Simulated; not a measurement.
# Si2NdNi2Fe2As2Pd4, r2SCAN: a self-consistent calculation at fixed positions

Program: an electronic-structure code (development build), plane waves with its own PAW datasets. The cell is a stack of two films. It was generated, and needn't be a real material.

## Input

Lengths are in Å, energies in eV and positions fractional. Keys for the starting density, mixing and convergence are left out.

```yaml
crystal:
  lattice:
    - [4.278853, 0.036789, 0.059094]
    - [-2.178844, -4.620682, -0.035257]
    - [0.152699, 0.013771, 11.358119]
  atoms:
    - { symbol: Si, position: [0.187484, 0.055618, 0.096648] }
    - { symbol: Si, position: [0.931906, 0.614547, 0.190591] }
    - { symbol: Nd, position: [0.624992, 0.971221, 0.333045] }
    - { symbol: Ni, position: [0.363995, 0.413214, 0.236305] }
    - { symbol: Ni, position: [0.783441, 0.273128, 0.054467] }
    - { symbol: Fe, position: [0.295724, 0.257946, 0.454749] }
    - { symbol: Fe, position: [0.94567, 0.597838, 0.731795] }
    - { symbol: As, position: [0.569749, 0.899454, 0.592607] }
    - { symbol: As, position: [0.261031, 0.254692, 0.877548] }
    - { symbol: Pd, position: [0.946326, 0.596548, 0.521698] }
    - { symbol: Pd, position: [0.608751, 0.927403, 0.798051] }
    - { symbol: Pd, position: [0.31591, 0.288646, 0.667019] }
    - { symbol: Pd, position: [0.006943, 0.612133, 0.947451] }
kpoints:
  mp_grid: { grid: [5, 4, 2], shift: [0.0, 0.0, 0.5] }
magnetization:
  spin_polarized: false
scf:
  occupations: { method: fermi_dirac }
  lower_state_search: standard
hamiltonian:
  pseudopotentials: { kind: paw }
  xc: r2scan
basis:
  ecutwfc: 500
```

## Result

- Free energy: -66949.9124 eV per cell, -5149.9933 eV per atom (its zero depends on the PAW datasets)
- Energy extrapolated to zero smearing: -66949.5139 eV per cell
- Valence electrons: 192
- k-points at the start of the run: 20
- Spin: not polarised

Electrons near each atom are the smooth valence density's integral over a sphere (radii in Å: Si 1.40, Nd 1.40, Ni 1.38, Fe 1.40, As 1.40, Pd 1.40). The spheres may overlap, only waves up to 11 Å⁻¹ are summed, and the values aren't ionic charges.

| Atom | Electrons |
|---|---|
| Si 1 | 3.53 |
| Si 2 | 3.64 |
| Nd 3 | 11.54 |
| Ni 4 | 17.83 |
| Ni 5 | 18.45 |
| Fe 6 | 15.50 |
| Fe 7 | 15.53 |
| As 8 | 14.11 |
| As 9 | 14.06 |
| Pd 10 | 17.31 |
| Pd 11 | 17.33 |
| Pd 12 | 17.42 |
| Pd 13 | 17.72 |

Long-wave Fourier components of the smooth valence density, as its integral over the cell times exp(-iG·r), in electrons:

| h k l | d, Å | Re | Im |
|---|---|---|---|
| 0 0 1 | 11.355 | -6.80 | 28.5 |
| 0 0 2 | 5.678 | 0.39 | -2.03 |
| 0 1 0 | 4.602 | -21.9 | -22.0 |
| 0 1 -1 | 4.268 | 9.56 | -14.2 |
| 0 1 1 | 4.262 | -22.3 | -4.02 |
| 1 -1 0 | 3.904 | -5.05 | -3.85 |
| 1 0 0 | 3.854 | -2.73 | -6.18 |
| 0 0 3 | 3.785 | -1.69 | 6.91 |
| 1 -1 1 | 3.722 | -11.3 | -9.86 |
| 1 0 1 | 3.676 | 13.9 | 21.6 |
| 1 -1 -1 | 3.663 | -25.7 | 8.99 |
| 1 0 -1 | 3.623 | 17.5 | 1.56 |
| 0 1 -2 | 3.579 | -1.76 | -14.4 |
| 0 1 2 | 3.571 | -8.77 | 4.16 |

This state isn't known to be the ground state.
